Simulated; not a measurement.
# Ti2O4, r2SCAN50: a self-consistent calculation at fixed positions

Program: an electronic-structure code (development build), plane waves with its own PAW datasets. The cell is strained, with displaced atoms. It was generated, and needn't be a real material.

## Input

Lengths are in Å, energies in eV and positions fractional. Keys for the starting density, mixing and convergence are left out.

```yaml
crystal:
  lattice:
    - [-1.87639553, 1.87689584, 4.71811742]
    - [1.88384528, -1.89108043, 4.72671656]
    - [1.87537628, 1.89006118, -4.72375546]
  atoms:
    - { symbol: Ti, position: [0.00352781, 0.95962162, 0.96454657], spin: 1.0 }
    - { symbol: Ti, position: [0.70968273, 0.2337646, 0.44683166], spin: 1.0 }
    - { symbol: O, position: [0.17651576, 0.16712459, 0.97701973] }
    - { symbol: O, position: [0.90651385, 0.40238051, 0.46714456] }
    - { symbol: O, position: [0.55619059, 0.05174346, 0.47893647] }
    - { symbol: O, position: [0.80736322, 0.84022915, 0.00447988] }
kpoints:
  mp_grid: { grid: [3, 3, 4], shift: [0, 0, 0] }
magnetization:
  spin_polarized: true
scf:
  occupations: { method: fermi_dirac }
hamiltonian:
  pseudopotentials: { kind: paw }
  xc: r2scan50
basis:
  ecutwfc: 500
```

## Result

The hybrid ran on the mesh above. Its free energy and density were then corrected to a 5×5×7 mesh, by adding the change that an r2SCAN run showed between the two meshes.

- Free energy: -7280.5828 eV per cell, -1213.4305 eV per atom (its zero depends on the PAW datasets)
- Valence electrons: 48
- k-points at the start of the run: 19
- Spin: collinear, with every site's spin moment under 0.01 μB

Electrons near each atom are the smooth valence density's integral over a sphere (radii in Å: Ti 1.40, O 0.95). The spheres may overlap, only waves up to 11 Å⁻¹ are summed, and the values aren't ionic charges.

| Atom | Electrons |
|---|---|
| Ti 1 | 12.76 |
| Ti 2 | 13.20 |
| O 3 | 6.00 |
| O 4 | 6.07 |
| O 5 | 5.99 |
| O 6 | 6.03 |

Long-wave Fourier components of the smooth valence density, as its integral over the cell times exp(-iG·r), in electrons:

| h k l | d, Å | Re | Im |
|---|---|---|---|
| 1 1 -1 | 4.722 | -0.33 | 0.73 |
| 0 1 -1 | 3.502 | 14.1 | 11.7 |
| 1 0 0 | 3.495 | 9.25 | 12.1 |
| 0 1 0 | 3.495 | 14.2 | -10.4 |
| 1 0 -1 | 3.491 | 9.93 | -13.9 |
| 1 -1 0 | 2.662 | -0.28 | -1.92 |
| 0 0 1 | 2.660 | 0.26 | -1.63 |
| 1 2 -2 | 2.419 | -3.44 | 2.94 |
| 1 2 -1 | 2.416 | -1.05 | 0.24 |
| 2 1 -1 | 2.412 | -1.69 | 1.67 |
| 2 1 -2 | 2.412 | -0.94 | -2.86 |
| 2 2 -2 | 2.361 | 8.24 | 0.10 |
| 0 2 -1 | 2.322 | 2.43 | 0.72 |
| 1 1 -2 | 2.319 | 0.86 | -2.12 |

This state isn't known to be the ground state. A hybrid can settle in a wrong state on a partly filled d or f shell, so these values are doubtful.
